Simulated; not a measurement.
# Rh2Sn2Cl2, PBEsol: a self-consistent calculation at fixed positions

Program: an electronic-structure code (development build), plane waves with its own PAW datasets. The cell is a known structure type with other elements put in, at an estimated volume. It was generated, and needn't be a real material.

## Input

Lengths are in Å, energies in eV and positions fractional. Keys for the starting density, mixing and convergence are left out.

```yaml
crystal:
  lattice:
    - [4.18129389, 0.0, 0.0]
    - [0.0, 3.67953886, 0.0]
    - [0.0, 0.0, 8.52984044]
  atoms:
    - { symbol: Rh, position: [0.0, 0.5, 0.097], spin: 1, spin_axis: [0.95531, 0.05933, 0.2896] }
    - { symbol: Rh, position: [0.5, 0.0, 0.903], spin: 1, spin_axis: [0.86269, 0.50563, -0.01035] }
    - { symbol: Sn, position: [0.0, 0.0, 0.917] }
    - { symbol: Sn, position: [0.5, 0.5, 0.083] }
    - { symbol: Cl, position: [0.0, 0.0, 0.305] }
    - { symbol: Cl, position: [0.5, 0.5, 0.695] }
kpoints:
  mp_grid: { grid: [4, 5, 2], shift: [0.5, 0.5, 0.0] }
magnetization:
  noncollinear: true
  spin_orbit: false
scf:
  occupations: { method: fermi_dirac }
hamiltonian:
  pseudopotentials: { kind: paw }
  xc: pbesol
basis:
  ecutwfc: 420
```

## Result

- Free energy: -26690.5796 eV per cell, -4448.4299 eV per atom (its zero depends on the PAW datasets)
- Energy extrapolated to zero smearing: -26690.5347 eV per cell
- Valence electrons: 76
- k-points at the start of the run: 12
- Spin: spinor wavefunctions, with every site's spin moment under 0.01 μB

Electrons near each atom are the smooth valence density's integral over a sphere (radii in Å: Rh 1.40, Sn 1.40, Cl 1.28). The spheres may overlap, only waves up to 11 Å⁻¹ are summed, and the values aren't ionic charges.

| Atom | Electrons |
|---|---|
| Rh 1 | 17.54 |
| Rh 2 | 17.54 |
| Sn 3 | 13.65 |
| Sn 4 | 13.65 |
| Cl 5 | 6.16 |
| Cl 6 | 6.16 |

Long-wave Fourier components of the smooth valence density, as its integral over the cell times exp(-iG·r), in electrons:

| h k l | d, Å | Re | Im |
|---|---|---|---|
| 0 0 1 | 8.530 | 44.0 | 0.00 |
| 0 0 2 | 4.265 | 12.3 | 0.00 |
| 1 0 1 | 3.755 | 0.00 | -13.3 |
| 1 0 -1 | 3.755 | 0.00 | 13.3 |
| 0 1 1 | 3.379 | 0.00 | 14.6 |
| 0 1 -1 | 3.379 | 0.00 | -14.6 |
| 1 0 2 | 2.986 | 0.00 | -1.83 |
| 1 0 -2 | 2.986 | 0.00 | 1.83 |
| 0 0 3 | 2.843 | 0.69 | 0.00 |
| 0 1 2 | 2.786 | 0.00 | 36.1 |
| 0 1 -2 | 2.786 | 0.00 | -36.1 |
| 1 1 0 | 2.762 | 1.06 | 0.00 |
| 1 -1 0 | 2.762 | 1.06 | 0.00 |
| 1 1 1 | 2.628 | -5.11 | 0.00 |

This state isn't known to be the ground state.
